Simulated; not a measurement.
# Cs4H4, revPBE: a self-consistent calculation at fixed positions

Program: an electronic-structure code (development build), plane waves with its own PAW datasets. The cell is strained, with displaced atoms. It was generated, and needn't be a real material.

## Input

Lengths are in Å, energies in eV and positions fractional. Keys for the starting density, mixing and convergence are left out.

```yaml
crystal:
  lattice:
    - [-3.242272, 3.187415, 6.550833]
    - [3.229803, -2.991368, 6.446575]
    - [3.172915, 3.026269, 0.045895]
  atoms:
    - { symbol: Cs, position: [0.997556, 0.998671, 0.015307] }
    - { symbol: Cs, position: [0.013093, 0.476918, 0.520786] }
    - { symbol: Cs, position: [0.45252, 0.053667, 0.508021] }
    - { symbol: Cs, position: [0.486532, 0.525507, 0.997354] }
    - { symbol: H, position: [0.235766, 0.263063, 0.877492] }
    - { symbol: H, position: [0.222846, 0.717352, 0.478777] }
    - { symbol: H, position: [0.764362, 0.235313, 0.457639] }
    - { symbol: H, position: [0.749273, 0.768055, 0.927609] }
kpoints:
  mp_grid: { grid: [3, 3, 4], shift: [0.0, 0.0, 0.5] }
magnetization:
  spin_polarized: false
scf:
  occupations: { method: fermi_dirac }
  lower_state_search: "off"
hamiltonian:
  pseudopotentials: { kind: paw }
  xc: revpbe
basis:
  ecutwfc: 420
```

## Result

- Free energy: -22774.7575 eV per cell, -2846.8447 eV per atom (its zero depends on the PAW datasets)
- Energy extrapolated to zero smearing: -22774.7575 eV per cell
- Valence electrons: 40
- k-points at the start of the run: 18
- Spin: not polarised

Electrons near each atom are the smooth valence density's integral over a sphere (radii in Å: Cs 1.40, H 0.66). The spheres may overlap, only waves up to 11 Å⁻¹ are summed, and the values aren't ionic charges.

| Atom | Electrons |
|---|---|
| Cs 1 | 6.70 |
| Cs 2 | 6.72 |
| Cs 3 | 6.71 |
| Cs 4 | 6.70 |
| H 5 | 0.65 |
| H 6 | 0.61 |
| H 7 | 0.60 |
| H 8 | 0.59 |

Long-wave Fourier components of the smooth valence density, as its integral over the cell times exp(-iG·r), in electrons:

| h k l | d, Å | Re | Im |
|---|---|---|---|
| 1 0 0 | 7.446 | 0.76 | -3.15 |
| 0 1 0 | 7.283 | -0.33 | -2.19 |
| 1 1 0 | 6.496 | -0.10 | 0.04 |
| 1 -1 0 | 4.468 | 1.02 | -0.07 |
| 0 0 1 | 4.379 | -0.36 | 1.29 |
| 2 1 0 | 3.934 | 0.28 | 1.52 |
| 1 2 0 | 3.861 | -0.30 | 3.65 |
| 0 1 1 | 3.839 | 0.66 | 2.14 |
| 1 0 -1 | 3.820 | -0.88 | 1.64 |
| 1 0 1 | 3.731 | 0.14 | 1.35 |
| 2 0 0 | 3.723 | 12.2 | 2.20 |
| 0 1 -1 | 3.672 | 0.13 | 3.63 |
| 1 1 1 | 3.667 | 13.2 | -2.95 |
| 0 2 0 | 3.641 | 11.4 | -2.84 |

This state isn't known to be the ground state.
